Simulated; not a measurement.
# Ir2Mo2, r2SCAN with spin-orbit coupling: a self-consistent calculation at fixed positions

Program: an electronic-structure code (development build), plane waves with its own PAW datasets. The cell is strained, with displaced atoms. It was generated, and needn't be a real material.

## Input

Lengths are in Å, energies in eV and positions fractional. Keys for the starting density, mixing and convergence are left out.

```yaml
crystal:
  lattice:
    - [4.409639, -0.034308, 0.021174]
    - [-0.021318, 2.69929, 0.009725]
    - [0.022967, 0.016977, 4.720432]
  atoms:
    - { symbol: Ir, position: [0.2563, 0.469968, 0.674011] }
    - { symbol: Ir, position: [0.745918, 0.528837, 0.328485] }
    - { symbol: Mo, position: [0.252044, 0.000392, 0.180054] }
    - { symbol: Mo, position: [0.747699, 0.991327, 0.841065] }
kpoints:
  mp_grid: { grid: [4, 7, 4], shift: [0.5, 0.5, 0.0] }
magnetization:
  noncollinear: true
  spin_orbit: true
scf:
  occupations: { method: fermi_dirac }
hamiltonian:
  pseudopotentials: { kind: paw_fr }
  xc: r2scan
basis:
  ecutwfc: 500
```

## Result

- Free energy: -33772.6672 eV per cell, -8443.1668 eV per atom (its zero depends on the PAW datasets)
- Energy extrapolated to zero smearing: -33772.6137 eV per cell
- Valence electrons: 62
- k-points at the start of the run: 56
- Spin: spinor wavefunctions, with every site's spin moment under 0.01 μB

Electrons near each atom are the smooth valence density's integral over a sphere (radii in Å: Ir 1.40, Mo 1.40). The spheres may overlap, only waves up to 11 Å⁻¹ are summed, and the values aren't ionic charges.

| Atom | Electrons |
|---|---|
| Ir 1 | 16.40 |
| Ir 2 | 16.44 |
| Mo 3 | 13.08 |
| Mo 4 | 13.05 |

Long-wave Fourier components of the smooth valence density, as the integral over the cell of the density times exp(-iG·r), in electrons:

| h k l | d, Å | Re | Im |
|---|---|---|---|
| 0 0 1 | 4.720 | -2.15 | -0.60 |
| 1 0 0 | 4.409 | -1.15 | 0.00 |
| 1 0 1 | 3.238 | 4.58 | 0.69 |
| 1 0 -1 | 3.207 | -4.14 | 0.96 |
| 0 1 0 | 2.699 | -3.83 | 0.29 |
| 0 0 2 | 2.360 | -14.4 | 0.93 |
| 0 1 1 | 2.350 | 14.4 | -0.25 |
| 0 1 -1 | 2.336 | 9.95 | 0.57 |
| 1 -1 0 | 2.318 | 3.31 | -0.05 |
| 1 1 0 | 2.286 | -2.63 | -0.01 |
| 2 0 0 | 2.204 | -23.5 | 0.17 |
| 1 0 2 | 2.089 | -17.6 | 1.25 |
| 1 -1 -1 | 2.082 | 17.4 | 0.31 |
| 1 -1 1 | 2.080 | -19.7 | 0.95 |

This state isn't known to be the ground state.
